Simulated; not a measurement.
# Li2Br4K2, PBE: a self-consistent calculation at fixed positions

Program: an electronic-structure code (development build), plane waves with its own PAW datasets. The cell is a known structure type with other elements put in, then strained and with its atoms displaced. It was generated, and needn't be a real material.

## Input

Lengths are in Å, energies in eV and positions fractional. Keys for the starting density, mixing and convergence are left out.

```yaml
crystal:
  lattice:
    - [0.162985, 4.327286, 0.060589]
    - [7.468296, -1.881294, -0.09781]
    - [0.068355, -0.106266, -7.766776]
  atoms:
    - { symbol: Li, position: [0.073186, 0.208775, 0.245624] }
    - { symbol: Li, position: [0.923012, 0.806701, 0.747861] }
    - { symbol: Br, position: [0.004675, 0.007968, 0.009062] }
    - { symbol: Br, position: [0.006878, 0.994436, 0.498396] }
    - { symbol: Br, position: [0.329341, 0.603727, 0.75915] }
    - { symbol: Br, position: [0.673458, 0.376736, 0.253997] }
    - { symbol: K, position: [0.634015, 0.255799, 0.726204] }
    - { symbol: K, position: [0.356544, 0.74819, 0.238955] }
kpoints:
  mp_grid: { grid: [4, 3, 3], shift: [0.5, 0.0, 0.0] }
magnetization:
  spin_polarized: false
scf:
  occupations: { method: fermi_dirac }
  lower_state_search: "off"
hamiltonian:
  pseudopotentials: { kind: paw }
  xc: pbe
basis:
  ecutwfc: 420
```

## Result

- Free energy: -14630.7484 eV per cell, -1828.8436 eV per atom (its zero depends on the PAW datasets)
- Energy extrapolated to zero smearing: -14630.7484 eV per cell
- Valence electrons: 52
- k-points at the start of the run: 18
- Spin: not polarised

Electrons near each atom are the smooth valence density's integral over a sphere (radii in Å: Li 1.40, Br 1.40, K 1.40). The spheres may overlap, only waves up to 11 Å⁻¹ are summed, and the values aren't ionic charges.

| Atom | Electrons |
|---|---|
| Li 1 | 2.87 |
| Li 2 | 2.72 |
| Br 3 | 6.14 |
| Br 4 | 6.14 |
| Br 5 | 6.10 |
| Br 6 | 6.11 |
| K 7 | 7.80 |
| K 8 | 7.79 |

Long-wave Fourier components of the smooth valence density, as its integral over the cell times exp(-iG·r), in electrons:

| h k l | d, Å | Re | Im |
|---|---|---|---|
| 0 0 1 | 7.763 | -0.40 | -0.49 |
| 0 1 0 | 7.533 | 4.22 | -0.75 |
| 0 1 1 | 5.459 | 2.35 | 0.51 |
| 0 1 -1 | 5.355 | -2.60 | 2.05 |
| 1 0 0 | 4.235 | 0.41 | -0.49 |
| 1 -1 0 | 4.069 | 0.42 | -0.34 |
| 0 0 2 | 3.882 | -15.9 | -2.53 |
| 0 2 0 | 3.766 | -5.87 | 0.64 |
| 1 0 -1 | 3.754 | 4.00 | -0.68 |
| 1 0 1 | 3.683 | -3.47 | -1.84 |
| 1 -1 -1 | 3.653 | -2.53 | 0.81 |
| 1 -1 1 | 3.557 | 3.30 | 2.40 |
| 0 1 2 | 3.478 | 10.9 | -0.64 |
| 0 1 -2 | 3.424 | 12.8 | 0.97 |

This state isn't known to be the ground state.
